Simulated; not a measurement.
# O8Cl4Na3Bi4, a composed functional: a self-consistent calculation at fixed positions

Program: an electronic-structure code (development build), plane waves with its own PAW datasets. The cell is a crystal's, with a point defect. It was generated, and needn't be a real material.

## Input

Lengths are in Å, energies in eV and positions fractional. Keys for the starting density, mixing and convergence are left out.

```yaml
crystal:
  lattice:
    - [7.716906, 4.310168, 0.157969]
    - [-0.006008, 8.631348, 0.030877]
    - [-1.120621, 0.02302, 5.845464]
  atoms:
    - { symbol: O, position: [0.867532, 0.19624, 0.521117] }
    - { symbol: O, position: [0.865809, 0.688771, 0.52016] }
    - { symbol: O, position: [0.133136, 0.309793, 0.496535] }
    - { symbol: O, position: [0.138066, 0.802498, 0.472228] }
    - { symbol: O, position: [0.411115, 0.421058, 0.56246] }
    - { symbol: O, position: [0.397181, 0.919904, 0.557528] }
    - { symbol: O, position: [0.601009, 0.068079, 0.452121] }
    - { symbol: O, position: [0.601556, 0.571306, 0.452528] }
    - { symbol: Cl, position: [0.820089, 0.456976, 0.03526] }
    - { symbol: Cl, position: [0.822659, 0.965428, 0.045692] }
    - { symbol: Cl, position: [0.172899, 0.032186, 0.965776] }
    - { symbol: Cl, position: [0.176153, 0.537591, 0.972013] }
    - { symbol: Na, position: [0.917096, 0.416338, 0.676212] }
    - { symbol: Na, position: [0.906258, 0.922307, 0.656759] }
    - { symbol: Na, position: [0.091546, 0.585649, 0.333771] }
    - { symbol: Bi, position: [0.59991, 0.321065, 0.321029] }
    - { symbol: Bi, position: [0.592871, 0.828522, 0.310167] }
    - { symbol: Bi, position: [0.402947, 0.173701, 0.681121] }
    - { symbol: Bi, position: [0.409514, 0.6778, 0.692199] }
kpoints:
  mp_grid: { grid: [3, 3, 3], shift: [0.0, 0.0, 0.0] }
magnetization:
  spin_polarized: false
scf:
  occupations: { method: fermi_dirac }
  lower_state_search: "off"
hamiltonian:
  pseudopotentials: { kind: paw }
  xc: { exchange: { pbe: 0.24, rpw86: 0.76 }, correlation: vwn5 }
basis:
  ecutwfc: 420
```

## Result

- Free energy: -63832.2412 eV per cell, -3359.5916 eV per atom (its zero depends on the PAW datasets)
- Energy extrapolated to zero smearing: -63831.8190 eV per cell
- Valence electrons: 163
- k-points at the start of the run: 14
- Spin: not polarised

Electrons near each atom are the smooth valence density's integral over a sphere (radii in Å: O 0.95, Cl 1.28, Na 1.40, Bi 1.40). The spheres may overlap, only waves up to 11 Å⁻¹ are summed, and the values aren't ionic charges.

| Atom | Electrons |
|---|---|
| O 1 | 5.41 |
| O 2 | 5.47 |
| O 3 | 5.44 |
| O 4 | 5.40 |
| O 5 | 5.64 |
| O 6 | 5.63 |
| O 7 | 5.66 |
| O 8 | 5.64 |
| Cl 9 | 6.15 |
| Cl 10 | 6.14 |
| Cl 11 | 6.04 |
| Cl 12 | 6.17 |
| Na 13 | 8.56 |
| Na 14 | 8.45 |
| Na 15 | 8.54 |
| Bi 16 | 12.65 |
| Bi 17 | 12.61 |
| Bi 18 | 12.66 |
| Bi 19 | 12.65 |

Long-wave Fourier components of the smooth valence density, as its integral over the cell times exp(-iG·r), in electrons:

| h k l | d, Å | Re | Im |
|---|---|---|---|
| 1 0 0 | 7.609 | -13.9 | 4.97 |
| 0 1 0 | 7.508 | -6.52 | 3.89 |
| 1 1 0 | 7.507 | -3.36 | 6.30 |
| 0 0 1 | 5.865 | -51.8 | 7.53 |
| 1 0 -1 | 5.082 | -2.54 | -7.41 |
| 0 1 1 | 4.839 | 7.07 | 3.19 |
| 1 1 -1 | 4.806 | -5.54 | -6.26 |
| 1 1 1 | 4.457 | 9.57 | -1.88 |
| 0 1 -1 | 4.432 | -1.80 | -5.43 |
| 1 -1 0 | 4.373 | -8.98 | 1.08 |
| 2 1 0 | 4.373 | -0.09 | 8.44 |
| 1 2 0 | 4.316 | 0.36 | 7.46 |
| 1 0 1 | 4.305 | 32.3 | 2.06 |
| 2 0 0 | 3.804 | 16.4 | 5.58 |

This state isn't known to be the ground state.
